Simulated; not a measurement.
# Si16W8H, r2SCAN: a self-consistent calculation at fixed positions

Program: an electronic-structure code (development build), plane waves with its own PAW datasets. The cell is a crystal's, with a point defect. It was generated, and needn't be a real material.

## Input

Lengths are in Å, energies in eV and positions fractional. Keys for the starting density, mixing and convergence are left out.

```yaml
crystal:
  lattice:
    - [3.127839, 6.252617, 0.075449]
    - [6.314822, -0.029572, 0.014108]
    - [-0.031971, 3.050385, -7.797441]
  atoms:
    - { symbol: Si, position: [0.163993, 0.171574, 0.15714] }
    - { symbol: Si, position: [0.167717, 0.672437, 0.165824] }
    - { symbol: Si, position: [0.669276, 0.167979, 0.662823] }
    - { symbol: Si, position: [0.662062, 0.422697, 0.163365] }
    - { symbol: Si, position: [0.672731, 0.667015, 0.663238] }
    - { symbol: Si, position: [0.658453, 0.914355, 0.168541] }
    - { symbol: Si, position: [0.167372, 0.417474, 0.660963] }
    - { symbol: Si, position: [0.173191, 0.906814, 0.664439] }
    - { symbol: Si, position: [0.831501, 0.080956, 0.331321] }
    - { symbol: Si, position: [0.831862, 0.581461, 0.33507] }
    - { symbol: Si, position: [0.333605, 0.096325, 0.829685] }
    - { symbol: Si, position: [0.342616, 0.328043, 0.33678] }
    - { symbol: Si, position: [0.328617, 0.578683, 0.833293] }
    - { symbol: Si, position: [0.338422, 0.833934, 0.333168] }
    - { symbol: Si, position: [0.833715, 0.329305, 0.833151] }
    - { symbol: Si, position: [0.832354, 0.841421, 0.83168] }
    - { symbol: W, position: [0.006414, 0.994256, 0.997503] }
    - { symbol: W, position: [0.995976, 0.499425, 0.005784] }
    - { symbol: W, position: [0.495438, 0.994637, 0.493587] }
    - { symbol: W, position: [0.49591, 0.240344, 0.005477] }
    - { symbol: W, position: [0.510413, 0.497991, 0.5032] }
    - { symbol: W, position: [0.496039, 0.752394, 0.002473] }
    - { symbol: W, position: [0.995669, 0.2559, 0.506339] }
    - { symbol: W, position: [0.991575, 0.760408, 0.495925] }
    - { symbol: H, position: [0.165815, 0.917463, 0.171263] }
kpoints:
  mp_grid: { grid: [3, 3, 3], shift: [0.5, 0.0, 0.5] }
magnetization:
  spin_polarized: false
scf:
  occupations: { method: fermi_dirac, width: 0.1112 }
  lower_state_search: "off"
hamiltonian:
  pseudopotentials: { kind: paw }
  xc: r2scan
basis:
  ecutwfc: 500
```

## Result

- Free energy: -93422.7442 eV per cell, -3736.9098 eV per atom (its zero depends on the PAW datasets)
- Energy extrapolated to zero smearing: -93422.6824 eV per cell
- Valence electrons: 177
- k-points at the start of the run: 14
- Spin: not polarised

Electrons near each atom are the smooth valence density's integral over a sphere (radii in Å: Si 1.40, W 1.40, H 0.66). The spheres may overlap, only waves up to 11 Å⁻¹ are summed, and the values aren't ionic charges.

| Atom | Electrons |
|---|---|
| Si 1 | 4.27 |
| Si 2 | 4.26 |
| Si 3 | 4.04 |
| Si 4 | 4.00 |
| Si 5 | 4.03 |
| Si 6 | 4.09 |
| Si 7 | 3.97 |
| Si 8 | 4.00 |
| Si 9 | 4.03 |
| Si 10 | 4.07 |
| Si 11 | 3.99 |
| Si 12 | 3.97 |
| Si 13 | 3.97 |
| Si 14 | 4.09 |
| Si 15 | 3.95 |
| Si 16 | 3.96 |
| W 17 | 12.97 |
| W 18 | 12.96 |
| W 19 | 13.01 |
| W 20 | 12.97 |
| W 21 | 12.99 |
| W 22 | 12.97 |
| W 23 | 12.94 |
| W 24 | 12.95 |
| H 25 | 0.83 |

Long-wave Fourier components of the smooth valence density, as its integral over the cell times exp(-iG·r), in electrons:

| h k l | d, Å | Re | Im |
|---|---|---|---|
| 0 0 1 | 7.830 | 0.19 | -1.72 |
| 1 0 0 | 5.862 | 0.07 | -0.07 |
| 1 0 1 | 5.775 | -0.13 | -1.84 |
| 0 1 0 | 5.576 | 1.86 | 0.90 |
| 1 1 0 | 5.543 | -0.24 | -1.89 |
| 0 1 -1 | 4.965 | -0.32 | 0.96 |
| 1 1 1 | 4.919 | -0.35 | 1.22 |
| 0 1 1 | 4.212 | 1.91 | -0.68 |
| 1 1 -1 | 4.211 | -0.48 | -0.09 |
| 1 0 -1 | 4.054 | 0.73 | -2.88 |
| 1 0 2 | 3.969 | -0.66 | 0.12 |
| 0 0 2 | 3.915 | 60.7 | -2.22 |
| 0 1 -2 | 3.501 | 1.40 | -1.51 |
| 1 1 2 | 3.477 | -2.44 | -1.90 |

This state isn't known to be the ground state.
